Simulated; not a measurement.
# Ir2CB2Ce, PBE: a self-consistent calculation at fixed positions

Program: an electronic-structure code (development build), plane waves with its own PAW datasets. The cell is strained, with displaced atoms. It was generated, and needn't be a real material.

## Input

Lengths are in Å, energies in eV and positions fractional. Keys for the starting density, mixing and convergence are left out.

```yaml
crystal:
  lattice:
    - [0.032962, 3.840681, -0.008173]
    - [3.724008, 0.032962, 0.105326]
    - [1.736777, 1.947817, -5.141252]
  atoms:
    - { symbol: Ir, position: [0.754276, 0.269409, 0.473206] }
    - { symbol: Ir, position: [0.251657, 0.788257, 0.513706] }
    - { symbol: C, position: [0.983893, 0.975414, 0.025932] }
    - { symbol: B, position: [0.173871, 0.154707, 0.693559] }
    - { symbol: B, position: [0.852138, 0.884527, 0.284023] }
    - { symbol: Ce, position: [0.503743, 0.481698, 0.044259] }
kpoints:
  mp_grid: { grid: [5, 5, 4], shift: [0.5, 0.0, 0.0] }
magnetization:
  spin_polarized: false
scf:
  occupations: { method: fermi_dirac }
  lower_state_search: "off"
hamiltonian:
  pseudopotentials: { kind: paw }
  xc: pbe
basis:
  ecutwfc: 420
```

## Result

- Free energy: -31010.5128 eV per cell, -5168.4188 eV per atom (its zero depends on the PAW datasets)
- Energy extrapolated to zero smearing: -31010.4504 eV per cell
- Valence electrons: 56
- k-points at the start of the run: 51
- Spin: not polarised

Electrons near each atom are the smooth valence density's integral over a sphere (radii in Å: Ir 1.40, C 1.06, B 1.15, Ce 1.40). The spheres may overlap, only waves up to 11 Å⁻¹ are summed, and the values aren't ionic charges.

| Atom | Electrons |
|---|---|
| Ir 1 | 16.58 |
| Ir 2 | 16.59 |
| C 3 | 4.21 |
| B 4 | 3.48 |
| B 5 | 4.10 |
| Ce 6 | 9.43 |

Long-wave Fourier components of the smooth valence density, as its integral over the cell times exp(-iG·r), in electrons:

| h k l | d, Å | Re | Im |
|---|---|---|---|
| 0 0 1 | 5.184 | -17.7 | -4.15 |
| 1 0 1 | 3.607 | 2.26 | 1.65 |
| 1 0 0 | 3.595 | -1.10 | 0.32 |
| 0 1 0 | 3.564 | 0.57 | -0.76 |
| 0 1 1 | 3.441 | -5.21 | 1.36 |
| 1 1 1 | 2.696 | -9.14 | 1.96 |
| 1 -1 0 | 2.648 | -9.26 | -3.36 |
| 0 1 -1 | 2.605 | -2.02 | -0.47 |
| 0 0 2 | 2.592 | 19.2 | -1.41 |
| 1 0 2 | 2.575 | -6.82 | 0.94 |
| 1 0 -1 | 2.562 | -5.50 | 0.19 |
| 0 1 2 | 2.464 | 2.24 | 0.37 |
| 1 1 0 | 2.428 | 19.4 | -2.18 |
| 1 -1 1 | 2.401 | 19.1 | 1.51 |

This state isn't known to be the ground state.
